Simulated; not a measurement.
# PrSi2Au2, PBE +U: a self-consistent calculation at fixed positions

Program: an electronic-structure code (development build), plane waves with its own PAW datasets. The cell is strained, with displaced atoms. It was generated, and needn't be a real material.

## Input

Lengths are in Å, energies in eV and positions fractional. Keys for the starting density, mixing and convergence are left out.

```yaml
crystal:
  lattice:
    - [0.013145, 4.530146, -0.005227]
    - [4.392228, 0.013145, 0.029111]
    - [2.168218, 2.277834, -5.17453]
  atoms:
    - { symbol: Pr, position: [0.977702, 0.969804, 0.027515], spin: 2.0 }
    - { symbol: Si, position: [0.398356, 0.339849, 0.218264] }
    - { symbol: Si, position: [0.604916, 0.637472, 0.77905] }
    - { symbol: Au, position: [0.730478, 0.245677, 0.493664] }
    - { symbol: Au, position: [0.273539, 0.750128, 0.511747] }
kpoints:
  mp_grid: { grid: [4, 5, 4], shift: [0.5, 0.5, 0.5] }
magnetization:
  spin_polarized: true
scf:
  occupations: { method: gaussian, width: 0.1179 }
hamiltonian:
  pseudopotentials: { kind: paw }
  xc: pbe
  hubbard:
    projectors: all-electron-ortho-atomic
    sites: [{ species: Pr, l: f, u: 5.71, j: 0.87 }]
basis:
  ecutwfc: 420
```

## Result

- Free energy: -34507.2298 eV per cell, -6901.4460 eV per atom (its zero depends on the PAW datasets)
- Energy extrapolated to zero smearing: -34507.2241 eV per cell
- Valence electrons: 59
- k-points at the start of the run: 40
- Spin: collinear
- Total spin moment of the cell: about 2.1 μB

Electrons near each atom are the smooth valence density's integral over a sphere (radii in Å: Pr 1.40, Si 1.40, Au 1.40). The spheres may overlap, only waves up to 11 Å⁻¹ are summed, and the values aren't ionic charges. The spin moments are the program's own, from other spheres that don't overlap.

| Atom | Electrons | Spin moment, μB |
|---|---|---|
| Pr 1 | 10.30 | 2.03 |
| Si 2 | 3.44 | -0.01 |
| Si 3 | 3.43 | -0.01 |
| Au 4 | 17.91 | 0.00 |
| Au 5 | 17.93 | 0.00 |

Eigenvalues of the Hubbard occupation matrices (spin up; spin down):

- Pr 1 4f: 0.00 0.00 0.01 0.01 0.04 1.00 1.00; 0.00 0.00 0.00 0.01 0.01 0.01 0.01

Long-wave Fourier components of the smooth valence density, as its integral over the cell times exp(-iG·r), in electrons:

| h k l | d, Å | Re | Im |
|---|---|---|---|
| 0 0 1 | 5.186 | -21.6 | -1.08 |
| 1 0 1 | 4.155 | 10.5 | -0.42 |
| 1 0 0 | 4.148 | 0.67 | 1.21 |
| 0 1 0 | 4.064 | 5.70 | 1.32 |
| 0 1 1 | 4.025 | 2.16 | -0.14 |
| 1 1 1 | 3.163 | -15.7 | 1.51 |
| 1 -1 0 | 3.144 | -16.1 | 0.14 |
| 1 0 2 | 2.752 | 0.18 | -0.76 |
| 1 0 -1 | 2.745 | 6.88 | 1.49 |
| 0 1 -1 | 2.734 | 6.39 | 1.80 |
| 1 1 0 | 2.710 | 25.4 | 1.53 |
| 1 -1 1 | 2.702 | 25.2 | -1.91 |
| 0 1 2 | 2.699 | 7.60 | -0.77 |
| 1 1 2 | 2.691 | 25.6 | -0.71 |

A later search on this cell and these settings reached a lower state, so the state above isn't the ground state. An open f shell has many self-consistent states, and a run often ends in a higher one.
